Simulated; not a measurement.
# Y2Co4, r2SCAN: a self-consistent calculation at fixed positions

Program: an electronic-structure code (development build), plane waves with its own PAW datasets. The cell is a known structure type with other elements put in, then strained and with its atoms displaced. It was generated, and needn't be a real material.

## Input

Lengths are in Å, energies in eV and positions fractional. Keys for the starting density, mixing and convergence are left out.

```yaml
crystal:
  lattice:
    - [-0.147825, 3.574565, 3.614973]
    - [3.475774, -0.122009, 3.589158]
    - [3.549506, 3.62248, -0.195741]
  atoms:
    - { symbol: "Y", position: [0.026855, 0.012, 0.935421] }
    - { symbol: "Y", position: [0.249992, 0.277507, 0.194947] }
    - { symbol: Co, position: [0.65111, 0.643278, 0.600556] }
    - { symbol: Co, position: [0.189326, 0.589734, 0.640058] }
    - { symbol: Co, position: [0.617701, 0.621173, 0.086563] }
    - { symbol: Co, position: [0.648875, 0.073113, 0.665536] }
kpoints:
  mp_grid: { grid: [4, 4, 4], shift: [0.0, 0.5, 0.5] }
magnetization:
  spin_polarized: false
scf:
  occupations: { method: fermi_dirac }
  lower_state_search: "off"
hamiltonian:
  pseudopotentials: { kind: paw }
  xc: r2scan
basis:
  ecutwfc: 500
```

## Result

- Free energy: -28244.1310 eV per cell, -4707.3552 eV per atom (its zero depends on the PAW datasets)
- Energy extrapolated to zero smearing: -28243.9877 eV per cell
- Valence electrons: 90
- k-points at the start of the run: 32
- Spin: not polarised

Electrons near each atom are the smooth valence density's integral over a sphere (radii in Å: Y 1.40, Co 1.39). The spheres may overlap, only waves up to 11 Å⁻¹ are summed, and the values aren't ionic charges.

| Atom | Electrons |
|---|---|
| Y 1 | 9.06 |
| Y 2 | 9.05 |
| Co 3 | 16.75 |
| Co 4 | 16.75 |
| Co 5 | 16.72 |
| Co 6 | 16.80 |

Long-wave Fourier components of the smooth valence density, as its integral over the cell times exp(-iG·r), in electrons:

| h k l | d, Å | Re | Im |
|---|---|---|---|
| 0 0 1 | 4.330 | -6.66 | 21.0 |
| 1 0 0 | 4.260 | -15.3 | 11.3 |
| 0 1 0 | 4.216 | -12.8 | 15.0 |
| 1 1 1 | 4.033 | -12.9 | -12.2 |
| 1 1 0 | 3.692 | -2.85 | -0.30 |
| 1 0 1 | 3.656 | -2.70 | -1.79 |
| 0 1 1 | 3.581 | -2.55 | 0.57 |
| 0 1 -1 | 2.661 | 9.06 | -7.72 |
| 1 0 -1 | 2.653 | 8.03 | -0.53 |
| 1 -1 0 | 2.588 | 12.0 | 12.2 |
| 2 1 1 | 2.539 | 10.4 | 12.6 |
| 1 1 2 | 2.530 | 7.40 | -9.91 |
| 1 2 1 | 2.495 | 8.16 | 3.37 |
| 1 1 -1 | 2.283 | 20.3 | -15.9 |

This state isn't known to be the ground state.
